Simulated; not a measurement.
# Rh2TbGe2, a composed functional: a self-consistent calculation at fixed positions

Program: an electronic-structure code (development build), plane waves with its own PAW datasets. The cell is a known structure type with other elements put in, then strained and with its atoms displaced. It was generated, and needn't be a real material.

## Input

Lengths are in Å, energies in eV and positions fractional. Keys for the starting density, mixing and convergence are left out.

```yaml
crystal:
  lattice:
    - [-0.038978, 4.097061, 0.094221]
    - [3.978351, -0.038978, 0.089375]
    - [1.859545, 1.912929, -4.857395]
  atoms:
    - { symbol: Rh, position: [0.722653, 0.248171, 0.483192] }
    - { symbol: Rh, position: [0.258086, 0.782105, 0.501578] }
    - { symbol: Tb, position: [0.031751, 0.080376, 0.999544] }
    - { symbol: Ge, position: [0.407919, 0.423968, 0.21576] }
    - { symbol: Ge, position: [0.615079, 0.596631, 0.763325] }
kpoints:
  mp_grid: { grid: [5, 5, 4], shift: [0.0, 0.0, 0.0] }
magnetization:
  spin_polarized: false
scf:
  occupations: { method: fermi_dirac }
  lower_state_search: "off"
hamiltonian:
  pseudopotentials: { kind: paw }
  xc: { exchange: { b88: 0.53, slater: 0.47 }, correlation: vwn5 }
basis:
  ecutwfc: 420
```

## Result

- Free energy: -31225.2316 eV per cell, -6245.0463 eV per atom (its zero depends on the PAW datasets)
- Energy extrapolated to zero smearing: -31224.8135 eV per cell
- Valence electrons: 81
- k-points at the start of the run: 51
- Spin: not polarised

Electrons near each atom are the smooth valence density's integral over a sphere (radii in Å: Rh 1.40, Tb 1.40, Ge 1.40). The spheres may overlap, only waves up to 11 Å⁻¹ are summed, and the values aren't ionic charges.

| Atom | Electrons |
|---|---|
| Rh 1 | 16.69 |
| Rh 2 | 16.60 |
| Tb 3 | 17.03 |
| Ge 4 | 13.77 |
| Ge 5 | 13.72 |

Long-wave Fourier components of the smooth valence density, as the integral over the cell of the density times exp(-iG·r), in electrons:

| h k l | d, Å | Re | Im |
|---|---|---|---|
| 0 0 1 | 4.941 | -9.40 | -1.08 |
| 1 0 0 | 3.846 | -6.79 | -1.67 |
| 0 1 0 | 3.747 | -4.06 | -5.66 |
| 1 0 1 | 3.720 | 1.92 | -2.10 |
| 0 1 1 | 3.631 | -6.05 | -6.27 |
| 1 -1 0 | 2.882 | 9.11 | 0.02 |
| 1 1 1 | 2.822 | 7.04 | -8.75 |
| 1 0 -1 | 2.627 | 19.8 | -3.29 |
| 0 1 -1 | 2.595 | 14.8 | -5.80 |
| 1 1 0 | 2.522 | 31.7 | -7.98 |
| 1 0 2 | 2.509 | 15.8 | -1.98 |
| 1 -1 -1 | 2.490 | 28.0 | 4.83 |
| 1 -1 1 | 2.489 | 31.3 | 6.89 |
| 0 1 2 | 2.482 | 24.0 | -3.99 |

This state isn't known to be the ground state. Spin polarisation was switched off, and a magnetic state may lie much lower.
